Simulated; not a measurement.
# NiMn3N, a composed functional: a self-consistent calculation at fixed positions

Program: an electronic-structure code (development build), plane waves with its own PAW datasets. The cell matches entry 1009044 of the Crystallography Open Database, at 0.997 times its volume per atom.

## Input

Lengths are in Å, energies in eV and positions fractional. Keys for the starting density, mixing and convergence are left out.

```yaml
crystal:
  lattice:
    - [3.882413, 0.0, 0.0]
    - [0.0, 3.882413, 0.0]
    - [0.0, 0.0, 3.882413]
  atoms:
    - { symbol: Ni, position: [0.0, 0.0, 0.0] }
    - { symbol: Mn, position: [0.0, 0.5, 0.5] }
    - { symbol: Mn, position: [0.5, 0.0, 0.5] }
    - { symbol: Mn, position: [0.5, 0.5, 0.0] }
    - { symbol: "N", position: [0.5, 0.5, 0.5] }
kpoints:
  mp_grid: { grid: [3, 3, 3], shift: [0, 0, 0] }
magnetization:
  spin_polarized: false
scf:
  occupations: { method: fermi_dirac }
hamiltonian:
  pseudopotentials: { kind: paw }
  xc: { preset: r2scan0, exx: 0.109 }
basis:
  ecutwfc: 500
```

## Result

The hybrid ran on the mesh above. Its free energy and density were then corrected to a 5×5×5 mesh, by adding the change that an r2SCAN run showed between the two meshes.

- Free energy: -17933.2492 eV per cell, -3586.6498 eV per atom (its zero depends on the PAW datasets)
- Valence electrons: 68
- k-points at the start of the run: 4
- Spin: not polarised

Electrons near each atom are the smooth valence density's integral over a sphere (radii in Å: Ni 1.38, Mn 1.40, N 1.02). The spheres may overlap, only waves up to 11 Å⁻¹ are summed, and the values aren't ionic charges.

| Atom | Electrons |
|---|---|
| Ni 1 | 17.57 |
| Mn 2 | 14.90 |
| Mn 3 | 14.90 |
| Mn 4 | 14.90 |
| N 5 | 5.20 |

Long-wave Fourier components of the smooth valence density, as its integral over the cell times exp(-iG·r), in electrons:

| h k l | d, Å | Re | Im |
|---|---|---|---|
| 0 0 1 | 3.882 | -0.55 | 0.00 |
| 0 1 0 | 3.882 | -0.55 | 0.00 |
| 1 0 0 | 3.882 | -0.55 | 0.00 |
| 0 1 1 | 2.745 | 6.27 | 0.00 |
| 0 1 -1 | 2.745 | 6.27 | 0.00 |
| 1 0 1 | 2.745 | 6.27 | 0.00 |
| 1 0 -1 | 2.745 | 6.27 | 0.00 |
| 1 1 0 | 2.745 | 6.27 | 0.00 |
| 1 -1 0 | 2.745 | 6.27 | 0.00 |
| 1 1 1 | 2.241 | 33.8 | 0.00 |
| 1 1 -1 | 2.241 | 33.8 | 0.00 |
| 1 -1 1 | 2.241 | 33.8 | 0.00 |
| 1 -1 -1 | 2.241 | 33.8 | 0.00 |
| 0 0 2 | 1.941 | 33.9 | 0.00 |

This state isn't known to be the ground state.
